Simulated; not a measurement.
# BeRu, r2SCAN: a self-consistent calculation at fixed positions

Program: an electronic-structure code (development build), plane waves with its own PAW datasets. The cell is a known structure type with other elements put in, then strained and with its atoms displaced. It was generated, and needn't be a real material.

## Input

Lengths are in Å, energies in eV and positions fractional. Keys for the starting density, mixing and convergence are left out.

```yaml
crystal:
  lattice:
    - [2.802502, -0.018381, -0.018355]
    - [-0.018381, 2.783348, -0.000185]
    - [-0.018355, -0.000185, 2.787276]
  atoms:
    - { symbol: Be, position: [0.935691, 0.951617, 0.961282] }
    - { symbol: Ru, position: [0.413572, 0.463648, 0.506879] }
kpoints:
  mp_grid: { grid: [6, 6, 6], shift: [0.5, 0.5, 0.0] }
magnetization:
  spin_polarized: false
scf:
  occupations: { method: gaussian, width: 0.0108 }
  lower_state_search: "off"
hamiltonian:
  pseudopotentials: { kind: paw }
  xc: r2scan
basis:
  ecutwfc: 500
```

## Result

- Free energy: -5984.2804 eV per cell, -2992.1402 eV per atom (its zero depends on the PAW datasets)
- Energy extrapolated to zero smearing: -5984.2803 eV per cell
- Valence electrons: 18
- k-points at the start of the run: 108
- Spin: not polarised

Electrons near each atom are the smooth valence density's integral over a sphere (radii in Å: Be 1.31, Ru 1.40). The spheres may overlap, only waves up to 11 Å⁻¹ are summed, and the values aren't ionic charges.

| Atom | Electrons |
|---|---|
| Be 1 | 2.52 |
| Ru 2 | 15.40 |

Long-wave Fourier components of the smooth valence density, as its integral over the cell times exp(-iG·r), in electrons:

| h k l | d, Å | Re | Im |
|---|---|---|---|
| 1 0 0 | 2.802 | -7.26 | -4.48 |
| 0 0 1 | 2.787 | -8.51 | 0.54 |
| 0 1 0 | 2.783 | -8.27 | -1.88 |
| 1 0 -1 | 1.989 | 4.78 | 3.13 |
| 1 -1 0 | 1.988 | 5.44 | 1.75 |
| 0 1 -1 | 1.970 | 5.42 | 1.49 |
| 0 1 1 | 1.969 | 5.51 | 1.06 |
| 1 0 1 | 1.963 | 4.90 | 2.69 |
| 1 1 0 | 1.962 | 3.99 | 3.87 |
| 1 -1 -1 | 1.625 | -3.66 | -1.33 |
| 1 -1 1 | 1.611 | -3.69 | -1.03 |
| 1 1 -1 | 1.611 | -2.64 | -2.75 |
| 1 1 1 | 1.597 | -2.78 | -2.50 |
| 2 0 0 | 1.401 | 1.13 | 2.18 |

This state isn't known to be the ground state.
